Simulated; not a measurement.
# Al2Pd6, a composed functional: a self-consistent calculation at fixed positions

Program: an electronic-structure code (development build), plane waves with its own PAW datasets. The cell is disordered. It was generated, and needn't be a real material.

## Input

Lengths are in Å, energies in eV and positions fractional. Keys for the starting density, mixing and convergence are left out.

```yaml
crystal:
  lattice:
    - [6.453873, -0.237763, -1.397548]
    - [-0.160299, 5.403574, 0.340058]
    - [-0.080379, 0.01726, 3.341169]
  atoms:
    - { symbol: Al, position: [0.741937, 0.126009, 0.619399] }
    - { symbol: Al, position: [0.910427, 0.339799, 0.169829] }
    - { symbol: Pd, position: [0.801793, 0.779762, 0.278432] }
    - { symbol: Pd, position: [0.141317, 0.89908, 0.101425] }
    - { symbol: Pd, position: [0.406256, 0.255895, 0.168963] }
    - { symbol: Pd, position: [0.611446, 0.511906, 0.725203] }
    - { symbol: Pd, position: [0.223374, 0.513952, 0.561603] }
    - { symbol: Pd, position: [0.435545, 0.90573, 0.741707] }
kpoints:
  mp_grid: { grid: [3, 4, 6], shift: [0.0, 0.5, 0.5] }
magnetization:
  spin_polarized: false
scf:
  occupations: { method: fermi_dirac }
  lower_state_search: "off"
hamiltonian:
  pseudopotentials: { kind: paw }
  xc: { exchange: rpbe, correlation: pbe }
basis:
  ecutwfc: 420
```

## Result

- Free energy: -42961.1299 eV per cell, -5370.1412 eV per atom (its zero depends on the PAW datasets)
- Energy extrapolated to zero smearing: -42961.0439 eV per cell
- Valence electrons: 114
- k-points at the start of the run: 36
- Spin: not polarised

Electrons near each atom are the smooth valence density's integral over a sphere (radii in Å: Al 1.40, Pd 1.40). The spheres may overlap, only waves up to 11 Å⁻¹ are summed, and the values aren't ionic charges.

| Atom | Electrons |
|---|---|
| Al 1 | 2.90 |
| Al 2 | 2.62 |
| Pd 3 | 17.61 |
| Pd 4 | 17.50 |
| Pd 5 | 17.78 |
| Pd 6 | 17.91 |
| Pd 7 | 17.65 |
| Pd 8 | 17.73 |

Long-wave Fourier components of the smooth valence density, as its integral over the cell times exp(-iG·r), in electrons:

| h k l | d, Å | Re | Im |
|---|---|---|---|
| 1 0 0 | 6.409 | -21.0 | -14.9 |
| 0 1 0 | 5.393 | -2.93 | 17.3 |
| 1 -1 0 | 4.263 | 15.0 | -18.3 |
| 1 1 0 | 4.002 | -3.88 | 7.36 |
| 0 0 1 | 3.244 | -0.48 | -1.24 |
| 1 0 -1 | 3.208 | -0.25 | 16.7 |
| 2 0 0 | 3.205 | -9.01 | -0.04 |
| 1 -1 -1 | 2.864 | 19.3 | -2.42 |
| 0 1 1 | 2.846 | 15.4 | -15.9 |
| 2 -1 0 | 2.836 | 4.06 | 23.7 |
| 0 1 -1 | 2.718 | 19.5 | 8.94 |
| 0 2 0 | 2.696 | 7.54 | 21.2 |
| 2 1 0 | 2.681 | 17.1 | 2.41 |
| 1 1 -1 | 2.662 | -16.1 | -16.3 |

This state isn't known to be the ground state.
